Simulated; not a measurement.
# Rb4N2, PBE: a self-consistent calculation at fixed positions

Program: an electronic-structure code (development build), plane waves with its own PAW datasets. The cell is a known structure type with other elements put in, at an estimated volume. It was generated, and needn't be a real material.

## Input

Lengths are in Å, energies in eV and positions fractional. Keys for the starting density, mixing and convergence are left out.

```yaml
crystal:
  lattice:
    - [4.150676, 0.0, 0.0]
    - [0.0, 6.699266, 0.0]
    - [0.0, 0.0, 6.319181]
  atoms:
    - { symbol: Rb, position: [0.0, 0.325, 0.261] }
    - { symbol: Rb, position: [0.5, 0.175, 0.761] }
    - { symbol: Rb, position: [0.0, 0.675, 0.739] }
    - { symbol: Rb, position: [0.5, 0.825, 0.239] }
    - { symbol: "N", position: [0.0, 0.0, 0.0] }
    - { symbol: "N", position: [0.5, 0.5, 0.5] }
kpoints:
  mp_grid: { grid: [4, 3, 3], shift: [0.0, 0.0, 0.0] }
magnetization:
  spin_polarized: false
scf:
  occupations: { method: fermi_dirac }
  lower_state_search: "off"
hamiltonian:
  pseudopotentials: { kind: paw }
  xc: pbe
basis:
  ecutwfc: 420
```

## Result

- Free energy: -13832.2477 eV per cell, -2305.3746 eV per atom (its zero depends on the PAW datasets)
- Energy extrapolated to zero smearing: -13832.0999 eV per cell
- Valence electrons: 46
- k-points at the start of the run: 12
- Spin: not polarised

Electrons near each atom are the smooth valence density's integral over a sphere (radii in Å: Rb 1.40, N 1.02). The spheres may overlap, only waves up to 11 Å⁻¹ are summed, and the values aren't ionic charges.

| Atom | Electrons |
|---|---|
| Rb 1 | 7.52 |
| Rb 2 | 7.52 |
| Rb 3 | 7.52 |
| Rb 4 | 7.52 |
| N 5 | 4.47 |
| N 6 | 4.47 |

Long-wave Fourier components of the smooth valence density, as its integral over the cell times exp(-iG·r), in electrons:

| h k l | d, Å | Re | Im |
|---|---|---|---|
| 0 1 1 | 4.597 | 10.2 | 0.00 |
| 0 1 -1 | 4.597 | 10.2 | 0.00 |
| 1 1 0 | 3.528 | -1.13 | 0.00 |
| 1 -1 0 | 3.528 | -1.13 | 0.00 |
| 1 0 1 | 3.469 | 6.59 | 0.00 |
| 1 0 -1 | 3.469 | 6.59 | 0.00 |
| 0 2 0 | 3.350 | -3.61 | 0.00 |
| 0 0 2 | 3.160 | -10.6 | 0.00 |
| 1 1 1 | 3.081 | -15.4 | 0.00 |
| 1 1 -1 | 3.081 | 15.4 | 0.00 |
| 1 -1 1 | 3.081 | 15.4 | 0.00 |
| 1 -1 -1 | 3.081 | -15.4 | 0.00 |
| 0 2 1 | 2.960 | 13.4 | 0.00 |
| 0 2 -1 | 2.960 | -13.4 | 0.00 |

This state isn't known to be the ground state.
